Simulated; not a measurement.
# Cs4As4Si2, a composed functional: a self-consistent calculation at fixed positions

Program: an electronic-structure code (development build), plane waves with its own PAW datasets. The cell is a crystal's, with a point defect. It was generated, and needn't be a real material.

## Input

Lengths are in Å, energies in eV and positions fractional. Keys for the starting density, mixing and convergence are left out.

```yaml
crystal:
  lattice:
    - [0.13182, -0.082301, 6.538097]
    - [7.353646, -3.790642, 3.465669]
    - [7.311931, 3.962321, -3.169484]
  atoms:
    - { symbol: Cs, position: [0.324116, 0.024992, 0.70212] }
    - { symbol: Cs, position: [0.669125, 0.979755, 0.312506] }
    - { symbol: Cs, position: [0.15868, 0.68924, 0.029138] }
    - { symbol: Cs, position: [0.836848, 0.308776, 0.981169] }
    - { symbol: As, position: [0.275126, 0.499726, 0.518856] }
    - { symbol: Si, position: [0.772249, 0.484753, 0.506113] }
    - { symbol: Si, position: [0.342394, 0.768798, 0.412493] }
    - { symbol: As, position: [0.650611, 0.248428, 0.584189] }
    - { symbol: As, position: [0.14773, 0.4481, 0.7209] }
    - { symbol: As, position: [0.833464, 0.57454, 0.252527] }
kpoints:
  mp_grid: { grid: [2, 2, 2], shift: [0, 0, 0] }
magnetization:
  spin_polarized: false
scf:
  occupations: { method: fermi_dirac }
hamiltonian:
  pseudopotentials: { kind: paw }
  xc:
    exchange: pbe
    correlation: pbe
    exx: { coeff: 0.189, omega: 0.147 }
basis:
  ecutwfc: 420
```

## Result

The hybrid ran on the mesh above. Its free energy and density were then corrected to a 4×3×3 mesh, by adding the change that a PBE run showed between the two meshes.

- Free energy: -43400.1740 eV per cell, -4340.0174 eV per atom (its zero depends on the PAW datasets)
- Valence electrons: 104
- k-points at the start of the run: 8
- Spin: not polarised

Electrons near each atom are the smooth valence density's integral over a sphere (radii in Å: Cs 1.40, As 1.40, Si 1.40). The spheres may overlap, only waves up to 11 Å⁻¹ are summed, and the values aren't ionic charges.

| Atom | Electrons |
|---|---|
| Cs 1 | 6.70 |
| Cs 2 | 6.69 |
| Cs 3 | 6.69 |
| Cs 4 | 6.70 |
| As 5 | 14.40 |
| Si 6 | 3.46 |
| Si 7 | 3.11 |
| As 8 | 14.22 |
| As 9 | 14.34 |
| As 10 | 14.07 |

Long-wave Fourier components of the smooth valence density, as its integral over the cell times exp(-iG·r), in electrons:

| h k l | d, Å | Re | Im |
|---|---|---|---|
| 0 1 1 | 7.327 | 32.6 | 8.06 |
| 0 0 1 | 6.862 | -25.2 | 6.50 |
| 0 1 0 | 6.727 | -32.9 | -9.25 |
| 1 1 0 | 6.059 | -7.17 | 16.6 |
| 1 0 -1 | 5.878 | -8.71 | 6.71 |
| 1 1 -1 | 5.037 | 8.84 | -21.1 |
| 1 0 0 | 4.910 | 4.25 | -1.00 |
| 1 2 0 | 4.181 | 14.4 | -20.0 |
| 1 1 1 | 4.169 | -12.4 | -11.6 |
| 0 1 2 | 4.165 | -14.5 | 0.70 |
| 1 0 -2 | 4.121 | -5.96 | -8.33 |
| 0 2 1 | 4.075 | -27.9 | -2.81 |
| 1 -1 -1 | 3.994 | 13.6 | -0.56 |
| 1 2 1 | 3.991 | 3.47 | 18.7 |

This state isn't known to be the ground state.
